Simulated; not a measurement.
# ZnO4C4H4, PBE: a self-consistent calculation at fixed positions

Program: an electronic-structure code (development build), plane waves with its own PAW datasets. The cell is strained, with displaced atoms. It was generated, and needn't be a real material.

## Input

Lengths are in Å, energies in eV and positions fractional. Keys for the starting density, mixing and convergence are left out.

```yaml
crystal:
  lattice:
    - [3.769603, 2.975146, 0.005456]
    - [3.768791, -2.974116, 0.003338]
    - [1.966068, -0.001829, -5.895631]
  atoms:
    - { symbol: Zn, position: [0.006979, 0.008434, 0.98989] }
    - { symbol: O, position: [0.762667, 0.220898, 0.753012] }
    - { symbol: O, position: [0.774245, 0.177202, 0.259695] }
    - { symbol: C, position: [0.408167, 0.435838, 0.590579] }
    - { symbol: C, position: [0.612048, 0.612207, 0.402821] }
    - { symbol: H, position: [0.238569, 0.57122, 0.659412] }
    - { symbol: H, position: [0.451375, 0.760373, 0.321924] }
    - { symbol: H, position: [0.311179, 0.318299, 0.497377] }
    - { symbol: H, position: [0.680598, 0.699117, 0.506937] }
    - { symbol: C, position: [0.55205, 0.213519, 0.740668] }
    - { symbol: C, position: [0.797912, 0.461506, 0.238825] }
    - { symbol: O, position: [0.416474, 0.998462, 0.898739] }
    - { symbol: O, position: [0.984842, 0.615443, 0.106317] }
kpoints:
  mp_grid: { grid: [4, 4, 3], shift: [0.5, 0.5, 0.0] }
magnetization:
  spin_polarized: false
scf:
  occupations: { method: gaussian, width: 0.0236 }
  lower_state_search: "off"
hamiltonian:
  pseudopotentials: { kind: paw }
  xc: pbe
basis:
  ecutwfc: 420
```

## Result

- Free energy: -6651.6235 eV per cell, -511.6633 eV per atom (its zero depends on the PAW datasets)
- Energy extrapolated to zero smearing: -6651.6235 eV per cell
- Valence electrons: 56
- k-points at the start of the run: 24
- Spin: not polarised

Electrons near each atom are the smooth valence density's integral over a sphere (radii in Å: Zn 1.40, O 0.95, C 1.06, H 0.66). The spheres may overlap, only waves up to 11 Å⁻¹ are summed, and the values aren't ionic charges.

| Atom | Electrons |
|---|---|
| Zn 1 | 11.87 |
| O 2 | 6.40 |
| O 3 | 5.80 |
| C 4 | 4.94 |
| C 5 | 5.00 |
| H 6 | 1.00 |
| H 7 | 0.91 |
| H 8 | 0.82 |
| H 9 | 0.99 |
| C 10 | 6.48 |
| C 11 | 5.25 |
| O 12 | 5.83 |
| O 13 | 5.95 |

Long-wave Fourier components of the smooth valence density, as its integral over the cell times exp(-iG·r), in electrons:

| h k l | d, Å | Re | Im |
|---|---|---|---|
| 0 0 1 | 5.898 | 11.0 | 0.38 |
| 1 0 0 | 4.575 | 3.36 | 10.9 |
| 0 1 0 | 4.573 | 5.81 | -8.51 |
| 0 1 1 | 4.030 | 22.1 | 8.47 |
| 1 0 1 | 4.029 | 21.0 | -10.2 |
| 1 1 1 | 3.603 | -3.15 | 0.92 |
| 1 1 0 | 3.577 | 11.8 | 1.05 |
| 1 0 -1 | 3.307 | 8.30 | 5.56 |
| 0 1 -1 | 3.305 | 8.12 | -4.95 |
| 1 -1 0 | 2.975 | -3.07 | -3.44 |
| 0 0 2 | 2.949 | 0.22 | 1.18 |
| 0 1 2 | 2.744 | 6.13 | 19.4 |
| 1 0 2 | 2.743 | 5.85 | -17.9 |
| 1 1 2 | 2.738 | 6.42 | -1.71 |

This state isn't known to be the ground state.
